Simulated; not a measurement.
# Er4I5, r2SCAN: a self-consistent calculation at fixed positions

Program: an electronic-structure code (development build), plane waves with its own PAW datasets. The cell is strained, with displaced atoms. It was generated, and needn't be a real material.

## Input

Lengths are in Å, energies in eV and positions fractional. Keys for the starting density, mixing and convergence are left out.

```yaml
crystal:
  lattice:
    - [-0.024715, 4.029099, -0.116769]
    - [9.234734, -2.071553, 0.003907]
    - [1.95792, 0.228379, -8.28799]
  atoms:
    - { symbol: Er, position: [0.668638, 0.297593, 0.917826] }
    - { symbol: Er, position: [0.347548, 0.720071, 0.087938] }
    - { symbol: Er, position: [0.968192, 0.998826, 0.211135] }
    - { symbol: Er, position: [0.998005, 0.997154, 0.790727] }
    - { symbol: I, position: [0.537092, 0.014812, 0.484011] }
    - { symbol: I, position: [0.253335, 0.357812, 0.162718] }
    - { symbol: I, position: [0.818575, 0.647444, 0.843147] }
    - { symbol: I, position: [0.112015, 0.33463, 0.662163] }
    - { symbol: I, position: [0.841643, 0.701067, 0.33018] }
kpoints:
  mp_grid: { grid: [5, 2, 2], shift: [0.5, 0.5, 0.0] }
magnetization:
  spin_polarized: false
scf:
  occupations: { method: gaussian, width: 0.0348 }
  lower_state_search: standard
hamiltonian:
  pseudopotentials: { kind: paw }
  xc: r2scan
basis:
  ecutwfc: 500
```

## Result

- Free energy: -86035.9422 eV per cell, -9559.5491 eV per atom (its zero depends on the PAW datasets)
- Energy extrapolated to zero smearing: -86035.8938 eV per cell
- Valence electrons: 173
- k-points at the start of the run: 10
- Spin: not polarised

Electrons near each atom are the smooth valence density's integral over a sphere (radii in Å: Er 1.40, I 1.40). The spheres may overlap, only waves up to 11 Å⁻¹ are summed, and the values aren't ionic charges.

| Atom | Electrons |
|---|---|
| Er 1 | 20.13 |
| Er 2 | 20.10 |
| Er 3 | 20.09 |
| Er 4 | 19.95 |
| I 5 | 15.20 |
| I 6 | 15.21 |
| I 7 | 15.21 |
| I 8 | 15.25 |
| I 9 | 15.31 |

Long-wave Fourier components of the smooth valence density, as its integral over the cell times exp(-iG·r), in electrons:

| h k l | d, Å | Re | Im |
|---|---|---|---|
| 0 1 0 | 8.961 | 15.0 | 1.36 |
| 0 0 1 | 8.266 | 30.9 | -2.98 |
| 0 1 1 | 6.949 | 5.91 | -2.51 |
| 0 1 -1 | 5.466 | -37.7 | 6.26 |
| 0 2 0 | 4.480 | -6.41 | 6.16 |
| 0 2 1 | 4.399 | -29.3 | 6.48 |
| 0 1 2 | 4.144 | -18.7 | 0.60 |
| 0 0 2 | 4.133 | -24.1 | 2.08 |
| 1 -1 0 | 3.948 | 23.3 | 4.07 |
| 1 0 0 | 3.905 | 24.2 | 8.56 |
| 1 0 1 | 3.688 | -15.4 | 6.90 |
| 0 2 -1 | 3.599 | -19.7 | -0.15 |
| 1 -1 1 | 3.569 | 15.3 | -11.1 |
| 1 -1 -1 | 3.555 | -8.55 | 1.43 |

This state isn't known to be the ground state.
